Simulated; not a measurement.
# BaS, r2SCAN: a self-consistent calculation at fixed positions

Program: an electronic-structure code (development build), plane waves with its own PAW datasets. The cell is a known structure type with other elements put in, then strained and with its atoms displaced. It was generated, and needn't be a real material.

## Input

Lengths are in Å, energies in eV and positions fractional. Keys for the starting density, mixing and convergence are left out.

```yaml
crystal:
  lattice:
    - [-0.004153, 2.936845, 2.923188]
    - [2.932443, -0.007091, 2.926126]
    - [2.924939, 2.932279, 0.000413]
  atoms:
    - { symbol: Ba, position: [0.922915, 0.071671, 0.946109] }
    - { symbol: S, position: [0.537871, 0.467192, 0.463863] }
kpoints:
  mp_grid: { grid: [5, 5, 5], shift: [0.0, 0.0, 0.0] }
magnetization:
  spin_polarized: false
scf:
  occupations: { method: gaussian, width: 0.0226 }
  lower_state_search: "off"
hamiltonian:
  pseudopotentials: { kind: paw }
  xc: r2scan
basis:
  ecutwfc: 500
```

## Result

- Free energy: -6873.6016 eV per cell, -3436.8008 eV per atom (its zero depends on the PAW datasets)
- Energy extrapolated to zero smearing: -6873.6016 eV per cell
- Valence electrons: 16
- k-points at the start of the run: 63
- Spin: not polarised

Electrons near each atom are the smooth valence density's integral over a sphere (radii in Å: Ba 1.40, S 1.32). The spheres may overlap, only waves up to 11 Å⁻¹ are summed, and the values aren't ionic charges.

| Atom | Electrons |
|---|---|
| Ba 1 | 7.59 |
| S 2 | 5.61 |

Long-wave Fourier components of the smooth valence density, as its integral over the cell times exp(-iG·r), in electrons:

| h k l | d, Å | Re | Im |
|---|---|---|---|
| 0 1 0 | 3.391 | 0.58 | -2.53 |
| 1 0 0 | 3.387 | 0.54 | 2.76 |
| 1 1 1 | 3.380 | 0.70 | 0.90 |
| 0 0 1 | 3.380 | 0.77 | 0.66 |
| 1 0 1 | 2.938 | 4.95 | 2.35 |
| 0 1 1 | 2.931 | 5.72 | 0.79 |
| 1 1 0 | 2.924 | 5.99 | 0.02 |
| 1 -1 0 | 2.079 | 1.53 | 0.49 |
| 0 1 -1 | 2.074 | 1.73 | -0.80 |
| 2 1 1 | 2.072 | 1.67 | 0.79 |
| 1 2 1 | 2.071 | 1.98 | 0.28 |
| 1 1 2 | 2.071 | 1.68 | 1.09 |
| 1 0 -1 | 2.069 | 1.93 | -0.26 |
| 1 -1 1 | 1.773 | -0.20 | 0.48 |

This state isn't known to be the ground state.
